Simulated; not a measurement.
# LaRh3B, r2SCANh: a self-consistent calculation at fixed positions

Program: an electronic-structure code (development build), plane waves with its own PAW datasets. The cell is strained, with displaced atoms. It was generated, and needn't be a real material.

## Input

Lengths are in Å, energies in eV and positions fractional. Keys for the starting density, mixing and convergence are left out.

```yaml
crystal:
  lattice:
    - [4.265784, 0.040114, -0.032694]
    - [0.040114, 4.295611, -0.008526]
    - [-0.032694, -0.008526, 4.183944]
  atoms:
    - { symbol: La, position: [0.979337, 0.991985, 0.018411] }
    - { symbol: Rh, position: [0.021268, 0.518776, 0.497011] }
    - { symbol: Rh, position: [0.49298, 0.988095, 0.486431] }
    - { symbol: Rh, position: [0.529948, 0.484858, 0.982635] }
    - { symbol: B, position: [0.473826, 0.50546, 0.487274] }
kpoints:
  mp_grid: { grid: [3, 3, 3], shift: [0, 0, 0] }
magnetization:
  spin_polarized: false
scf:
  occupations: { method: fermi_dirac }
hamiltonian:
  pseudopotentials: { kind: paw }
  xc: r2scanh
basis:
  ecutwfc: 500
```

## Result

The hybrid ran on the mesh above. Its free energy and density were then corrected to a 4×4×4 mesh, by adding the change that an r2SCAN run showed between the two meshes.

- Free energy: -25668.5885 eV per cell, -5133.7177 eV per atom (its zero depends on the PAW datasets)
- Valence electrons: 65
- k-points at the start of the run: 14
- Spin: not polarised

Electrons near each atom are the smooth valence density's integral over a sphere (radii in Å: La 1.40, Rh 1.40, B 1.15). The spheres may overlap, only waves up to 11 Å⁻¹ are summed, and the values aren't ionic charges.

| Atom | Electrons |
|---|---|
| La 1 | 8.37 |
| Rh 2 | 16.57 |
| Rh 3 | 16.50 |
| Rh 4 | 16.53 |
| B 5 | 3.37 |

Long-wave Fourier components of the smooth valence density, as its integral over the cell times exp(-iG·r), in electrons:

| h k l | d, Å | Re | Im |
|---|---|---|---|
| 0 1 0 | 4.295 | -8.91 | 1.72 |
| 1 0 0 | 4.265 | -8.91 | 0.62 |
| 0 0 1 | 4.184 | -9.05 | -0.82 |
| 1 1 0 | 3.055 | -5.15 | 1.37 |
| 1 0 -1 | 3.010 | -4.99 | 5.51 |
| 0 1 -1 | 3.003 | -5.62 | -0.70 |
| 1 -1 0 | 2.998 | -5.93 | -1.87 |
| 0 1 1 | 2.991 | -5.15 | -5.18 |
| 1 0 1 | 2.964 | -5.50 | 3.86 |
| 1 1 -1 | 2.483 | 27.9 | -3.19 |
| 1 1 1 | 2.451 | 27.6 | -0.15 |
| 1 -1 -1 | 2.447 | 27.2 | -4.35 |
| 1 -1 1 | 2.428 | 27.6 | -1.39 |
| 0 2 0 | 2.147 | 24.2 | 0.92 |

This state isn't known to be the ground state.
